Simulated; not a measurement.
# Cd4Ni8O8, PBEsol: a self-consistent calculation at fixed positions

Program: an electronic-structure code (development build), plane waves with its own PAW datasets. The cell is disordered. It was generated, and needn't be a real material.

## Input

Lengths are in Å, energies in eV and positions fractional. Keys for the starting density, mixing and convergence are left out.

```yaml
crystal:
  lattice:
    - [5.675242, -1.445223, 1.0874]
    - [-0.146533, 5.560985, -0.794651]
    - [-0.382403, -0.754504, 7.47083]
  atoms:
    - { symbol: Cd, position: [0.260856, 0.934162, 0.395243] }
    - { symbol: Cd, position: [0.94887, 0.455088, 0.91461] }
    - { symbol: Cd, position: [0.184705, 0.04374, 0.767955] }
    - { symbol: Cd, position: [0.726718, 0.367905, 0.294553] }
    - { symbol: Ni, position: [0.368347, 0.690336, 0.798415] }
    - { symbol: Ni, position: [0.170388, 0.481165, 0.189643] }
    - { symbol: Ni, position: [0.388988, 0.566586, 0.459973] }
    - { symbol: Ni, position: [0.118736, 0.920914, 0.084674] }
    - { symbol: Ni, position: [0.494719, 0.33563, 0.988012] }
    - { symbol: Ni, position: [0.84833, 0.954085, 0.560173] }
    - { symbol: O, position: [0.083299, 0.237767, 0.410098] }
    - { symbol: O, position: [0.821402, 0.873257, 0.275946] }
    - { symbol: O, position: [0.500308, 0.031132, 0.122745] }
    - { symbol: O, position: [0.420709, 0.306914, 0.602298] }
    - { symbol: O, position: [0.609853, 0.124951, 0.502838] }
    - { symbol: O, position: [0.349798, 0.245722, 0.244261] }
    - { symbol: Ni, position: [0.737067, 0.562671, 0.68192] }
    - { symbol: Ni, position: [0.746581, 0.975068, 0.89646] }
    - { symbol: O, position: [0.484182, 0.713996, 0.091559] }
    - { symbol: O, position: [0.14208, 0.353285, 0.636948] }
kpoints:
  mp_grid: { grid: [3, 4, 3], shift: [0.0, 0.0, 0.5] }
magnetization:
  spin_polarized: false
scf:
  occupations: { method: fermi_dirac, width: 0.0382 }
  lower_state_search: "off"
hamiltonian:
  pseudopotentials: { kind: paw }
  xc: pbesol
basis:
  ecutwfc: 420
```

## Result

- Free energy: -83631.8342 eV per cell, -4181.5917 eV per atom (its zero depends on the PAW datasets)
- Energy extrapolated to zero smearing: -83631.7764 eV per cell
- Valence electrons: 272
- k-points at the start of the run: 19
- Spin: not polarised

Electrons near each atom are the smooth valence density's integral over a sphere (radii in Å: Cd 1.40, Ni 1.38, O 0.95). The spheres may overlap, only waves up to 11 Å⁻¹ are summed, and the values aren't ionic charges.

| Atom | Electrons |
|---|---|
| Cd 1 | 19.11 |
| Cd 2 | 19.04 |
| Cd 3 | 19.07 |
| Cd 4 | 18.89 |
| Ni 5 | 17.54 |
| Ni 6 | 17.72 |
| Ni 7 | 17.73 |
| Ni 8 | 17.54 |
| Ni 9 | 17.60 |
| Ni 10 | 17.61 |
| O 11 | 5.48 |
| O 12 | 5.37 |
| O 13 | 5.57 |
| O 14 | 5.58 |
| O 15 | 5.52 |
| O 16 | 5.66 |
| Ni 17 | 17.48 |
| Ni 18 | 17.56 |
| O 19 | 5.44 |
| O 20 | 5.56 |

Long-wave Fourier components of the smooth valence density, as its integral over the cell times exp(-iG·r), in electrons:

| h k l | d, Å | Re | Im |
|---|---|---|---|
| 0 0 1 | 7.269 | 4.91 | 6.13 |
| 1 0 0 | 5.673 | -4.92 | -19.2 |
| 0 1 0 | 5.263 | -2.97 | -3.84 |
| 0 1 -1 | 4.748 | 10.2 | -9.04 |
| 1 0 1 | 4.693 | -10.5 | 1.89 |
| 1 -1 0 | 4.496 | 12.7 | -6.58 |
| 1 -1 1 | 4.338 | -29.7 | 11.5 |
| 1 0 -1 | 4.280 | 22.9 | -3.67 |
| 0 1 1 | 3.902 | -18.3 | 2.25 |
| 0 0 2 | 3.634 | 0.42 | 13.8 |
| 1 -1 -1 | 3.457 | -8.72 | -26.0 |
| 1 1 0 | 3.433 | 28.2 | -2.45 |
| 0 1 -2 | 3.325 | 11.9 | -6.96 |
| 1 -1 2 | 3.250 | -0.99 | -18.2 |

This state isn't known to be the ground state.
